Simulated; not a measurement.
# W4Hf2, r2SCAN: a self-consistent calculation at fixed positions

Program: an electronic-structure code (development build), plane waves with its own PAW datasets. The cell matches entry 1537906 of the Crystallography Open Database, at 0.993 times its volume per atom.

## Input

Lengths are in Å, energies in eV and positions fractional. Keys for the starting density, mixing and convergence are left out.

```yaml
crystal:
  lattice:
    - [0.0, 3.776399, 3.776399]
    - [3.776399, 0.0, 3.776399]
    - [3.776399, 3.776399, 0.0]
  atoms:
    - { symbol: W, position: [0.625, 0.625, 0.625] }
    - { symbol: W, position: [0.125, 0.625, 0.625] }
    - { symbol: W, position: [0.625, 0.625, 0.125] }
    - { symbol: W, position: [0.625, 0.125, 0.625] }
    - { symbol: Hf, position: [0.0, 0.0, 0.0] }
    - { symbol: Hf, position: [0.25, 0.25, 0.25] }
kpoints:
  mp_grid: { grid: [4, 4, 4], shift: [0.0, 0.0, 0.0] }
magnetization:
  spin_polarized: false
scf:
  occupations: { method: methfessel_paxton, width: 0.0134 }
  lower_state_search: "off"
hamiltonian:
  pseudopotentials: { kind: paw }
  xc: r2scan
basis:
  ecutwfc: 500
```

## Result

- Free energy: -73056.4174 eV per cell, -12176.0696 eV per atom (its zero depends on the PAW datasets)
- Energy extrapolated to zero smearing: -73056.4174 eV per cell
- Valence electrons: 108
- k-points at the start of the run: 8
- Spin: not polarised

Electrons near each atom are the smooth valence density's integral over a sphere (radii in Å: W 1.40, Hf 1.40). The spheres may overlap, only waves up to 11 Å⁻¹ are summed, and the values aren't ionic charges.

| Atom | Electrons |
|---|---|
| W 1 | 12.74 |
| W 2 | 12.74 |
| W 3 | 12.74 |
| W 4 | 12.74 |
| Hf 5 | 23.91 |
| Hf 6 | 23.91 |

Long-wave Fourier components of the smooth valence density, as its integral over the cell times exp(-iG·r), in electrons:

| h k l | d, Å | Re | Im |
|---|---|---|---|
| 1 1 1 | 4.361 | 6.70 | 6.70 |
| 0 1 0 | 4.361 | 6.70 | -6.70 |
| 1 0 0 | 4.361 | 6.70 | -6.70 |
| 0 0 1 | 4.361 | 6.70 | -6.70 |
| 1 1 2 | 2.670 | 32.0 | 0.00 |
| 1 -1 0 | 2.670 | 32.0 | 0.00 |
| 0 1 -1 | 2.670 | 32.0 | 0.00 |
| 1 0 -1 | 2.670 | 32.0 | 0.00 |
| 1 2 1 | 2.670 | 32.0 | 0.00 |
| 2 1 1 | 2.670 | 32.0 | 0.00 |
| 0 1 2 | 2.277 | 20.9 | 20.9 |
| 0 2 1 | 2.277 | 20.9 | 20.9 |
| 1 0 2 | 2.277 | 20.9 | 20.9 |
| 1 2 2 | 2.277 | 20.9 | -20.9 |

This state isn't known to be the ground state.
